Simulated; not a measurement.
# Nd4Sb4Au4, PBE: a self-consistent calculation at fixed positions

Program: an electronic-structure code (development build), plane waves with its own PAW datasets. The cell is strained, with displaced atoms. It was generated, and needn't be a real material.

## Input

Lengths are in Å, energies in eV and positions fractional. Keys for the starting density, mixing and convergence are left out.

```yaml
crystal:
  lattice:
    - [2.206797, 3.938856, -0.011684]
    - [-4.492671, 0.04565, 0.021894]
    - [-0.078767, -0.003062, 16.632323]
  atoms:
    - { symbol: Nd, position: [0.979092, 0.938101, 0.004929] }
    - { symbol: Nd, position: [0.010244, 0.013468, 0.500559] }
    - { symbol: Sb, position: [0.683339, 0.350243, 0.100497] }
    - { symbol: Sb, position: [0.355244, 0.678119, 0.608313] }
    - { symbol: Sb, position: [0.669456, 0.34618, 0.390826] }
    - { symbol: Sb, position: [0.341425, 0.697074, 0.889179] }
    - { symbol: Au, position: [0.6724, 0.304725, 0.661991] }
    - { symbol: Au, position: [0.333211, 0.64271, 0.158924] }
    - { symbol: Au, position: [0.655652, 0.293715, 0.840553] }
    - { symbol: Au, position: [0.34418, 0.681688, 0.343796] }
    - { symbol: Nd, position: [0.989848, 0.975921, 0.242638] }
    - { symbol: Nd, position: [0.974095, 0.987004, 0.744225] }
kpoints:
  mp_grid: { grid: [5, 5, 1], shift: [0.5, 0.5, 0.5] }
magnetization:
  spin_polarized: false
scf:
  occupations: { method: fermi_dirac }
  lower_state_search: "off"
hamiltonian:
  pseudopotentials: { kind: paw }
  xc: pbe
basis:
  ecutwfc: 420
```

## Result

- Free energy: -107861.9403 eV per cell, -8988.4950 eV per atom (its zero depends on the PAW datasets)
- Energy extrapolated to zero smearing: -107860.6693 eV per cell
- Valence electrons: 192
- k-points at the start of the run: 13
- Spin: not polarised

Electrons near each atom are the smooth valence density's integral over a sphere (radii in Å: Nd 1.40, Sb 1.40, Au 1.40). The spheres may overlap, only waves up to 11 Å⁻¹ are summed, and the values aren't ionic charges.

| Atom | Electrons |
|---|---|
| Nd 1 | 11.60 |
| Nd 2 | 11.54 |
| Sb 3 | 13.33 |
| Sb 4 | 13.29 |
| Sb 5 | 13.27 |
| Sb 6 | 13.31 |
| Au 7 | 18.03 |
| Au 8 | 18.00 |
| Au 9 | 18.02 |
| Au 10 | 17.97 |
| Nd 11 | 11.56 |
| Nd 12 | 11.60 |

Long-wave Fourier components of the smooth valence density, as its integral over the cell times exp(-iG·r), in electrons:

| h k l | d, Å | Re | Im |
|---|---|---|---|
| 0 0 1 | 16.632 | 0.46 | 0.72 |
| 0 0 2 | 8.316 | -17.3 | -1.96 |
| 0 0 3 | 5.544 | 0.94 | -3.76 |
| 0 0 4 | 4.158 | -41.8 | 0.26 |
| 1 0 0 | 3.961 | -17.4 | 4.54 |
| 0 1 0 | 3.942 | -10.4 | 3.93 |
| 1 -1 0 | 3.874 | -18.7 | 1.09 |
| 1 0 -1 | 3.854 | 19.4 | 3.75 |
| 1 0 1 | 3.853 | -17.5 | -0.48 |
| 0 1 1 | 3.842 | 19.1 | 9.86 |
| 0 1 -1 | 3.828 | -21.1 | -4.61 |
| 1 -1 -1 | 3.780 | -15.1 | 3.13 |
| 1 -1 1 | 3.766 | 13.5 | -9.80 |
| 1 0 -2 | 3.577 | 6.00 | 3.33 |

This state isn't known to be the ground state.
